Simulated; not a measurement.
# Dy2Mg2Si2, r2SCAN: a self-consistent calculation at fixed positions

Program: an electronic-structure code (development build), plane waves with its own PAW datasets. The system is an isolated atom, molecule or cluster in a periodic box.

## Input

Lengths are in Å, energies in eV and positions fractional. Keys for the starting density, mixing and convergence are left out.

```yaml
crystal:
  lattice:
    - [14.890268, 0.0, 0.0]
    - [0.0, 14.890268, 0.0]
    - [0.0, 0.0, 14.890268]
  atoms:
    - { symbol: Dy, position: [0.405516449, 0.405516449, 0.363670193], spin: 5 }
    - { symbol: Mg, position: [0.55497723, 0.322751033, 0.5] }
    - { symbol: Dy, position: [0.405516449, 0.405516449, 0.636329807], spin: 5 }
    - { symbol: Si, position: [0.5, 0.5, 0.5] }
    - { symbol: Mg, position: [0.322751033, 0.55497723, 0.5] }
    - { symbol: Si, position: [0.60995446, 0.60995446, 0.5] }
kpoints:
  mp_grid: { grid: [1, 1, 1], shift: [0.0, 0.0, 0.0] }
magnetization:
  spin_polarized: true
scf:
  occupations: { method: fermi_dirac }
hamiltonian:
  pseudopotentials: { kind: paw }
  xc: r2scan
basis:
  ecutwfc: 500
```

## Result

- Free energy: -26358.2261 eV per cell, -4393.0377 eV per atom (its zero depends on the PAW datasets)
- Energy extrapolated to zero smearing: -26358.0883 eV per cell
- Valence electrons: 68
- k-points at the start of the run: 1
- Spin: collinear
- Total spin moment of the cell: about 9.9 μB

Electrons near each atom are the smooth valence density's integral over a sphere (radii in Å: Dy 1.40, Mg 1.40, Si 1.40). The spheres may overlap, only waves up to 11 Å⁻¹ are summed, and the values aren't ionic charges. The spin moments are the program's own, from other spheres that don't overlap.

| Atom | Electrons | Spin moment, μB |
|---|---|---|
| Dy 1 | 17.78 | 4.41 |
| Mg 2 | 8.77 | 0.06 |
| Dy 3 | 17.78 | 4.41 |
| Si 4 | 3.37 | 0.07 |
| Mg 5 | 8.77 | 0.06 |
| Si 6 | 2.84 | -0.16 |

Long-wave Fourier components of the smooth valence density, as its integral over the cell times exp(-iG·r), in electrons:

| h k l | d, Å | Re | Im |
|---|---|---|---|
| 0 0 1 | 14.890 | -53.0 | 0.00 |
| 0 1 0 | 14.890 | -52.5 | -24.6 |
| 1 0 0 | 14.890 | -52.5 | -24.6 |
| 0 1 1 | 10.529 | 40.5 | 16.9 |
| 0 1 -1 | 10.529 | 40.5 | 16.9 |
| 1 0 1 | 10.529 | 40.5 | 16.9 |
| 1 0 -1 | 10.529 | 40.5 | 16.9 |
| 1 1 0 | 10.529 | 32.2 | 44.7 |
| 1 -1 0 | 10.529 | 47.2 | 0.00 |
| 1 1 1 | 8.597 | -26.6 | -32.2 |
| 1 1 -1 | 8.597 | -26.6 | -32.2 |
| 1 -1 1 | 8.597 | -33.5 | 0.00 |
| 1 -1 -1 | 8.597 | -33.5 | 0.00 |
| 0 0 2 | 7.445 | 20.5 | 0.00 |

This state isn't known to be the ground state.
